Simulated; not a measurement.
# SnRh2, PBEsol with spin-orbit coupling: a self-consistent calculation at fixed positions

Program: an electronic-structure code (development build), plane waves with its own PAW datasets. The cell is a crystal's, with a point defect. It was generated, and needn't be a real material.

## Input

Lengths are in Å, energies in eV and positions fractional. Keys for the starting density, mixing and convergence are left out.

```yaml
crystal:
  lattice:
    - [-0.121956, 3.103057, 3.199813]
    - [2.933775, -0.034515, 3.112372]
    - [2.973952, 3.055793, -0.074692]
  atoms:
    - { symbol: Sn, position: [0.271637, 0.224603, 0.239134] }
    - { symbol: Rh, position: [0.014601, 0.998052, 0.964504] }
    - { symbol: Rh, position: [0.496016, 0.521226, 0.484184] }
kpoints:
  mp_grid: { grid: [5, 5, 5], shift: [0.5, 0.5, 0.5] }
magnetization:
  noncollinear: true
  spin_orbit: true
scf:
  occupations: { method: gaussian, width: 0.0406 }
hamiltonian:
  pseudopotentials: { kind: paw_fr }
  xc: pbesol
basis:
  ecutwfc: 420
```

## Result

- Free energy: -18632.6233 eV per cell, -6210.8744 eV per atom (its zero depends on the PAW datasets)
- Energy extrapolated to zero smearing: -18632.6223 eV per cell
- Valence electrons: 48
- k-points at the start of the run: 63
- Spin: spinor wavefunctions, with every site's spin moment under 0.01 μB

Electrons near each atom are the smooth valence density's integral over a sphere (radii in Å: Sn 1.40, Rh 1.40). The spheres may overlap, only waves up to 11 Å⁻¹ are summed, and the values aren't ionic charges.

| Atom | Electrons |
|---|---|
| Sn 1 | 12.56 |
| Rh 2 | 16.12 |
| Rh 3 | 16.15 |

Long-wave Fourier components of the smooth valence density, as the integral over the cell of the density times exp(-iG·r), in electrons:

| h k l | d, Å | Re | Im |
|---|---|---|---|
| 1 0 0 | 3.678 | -1.33 | -10.8 |
| 0 0 1 | 3.602 | 0.39 | -7.81 |
| 0 1 0 | 3.543 | 1.58 | -7.31 |
| 1 1 1 | 3.487 | -0.96 | 10.9 |
| 1 1 0 | 3.190 | 13.8 | -2.33 |
| 1 0 1 | 3.096 | 13.4 | 3.39 |
| 0 1 1 | 3.011 | 13.1 | 0.27 |
| 1 0 -1 | 2.249 | 21.3 | -4.26 |
| 2 1 1 | 2.225 | 21.5 | 0.26 |
| 0 1 -1 | 2.218 | 21.0 | -2.87 |
| 1 -1 0 | 2.188 | 20.7 | -1.29 |
| 1 2 1 | 2.135 | 20.0 | 1.50 |
| 1 1 2 | 2.130 | 19.8 | 4.20 |
| 2 1 0 | 1.944 | 0.46 | 4.34 |

This state isn't known to be the ground state.
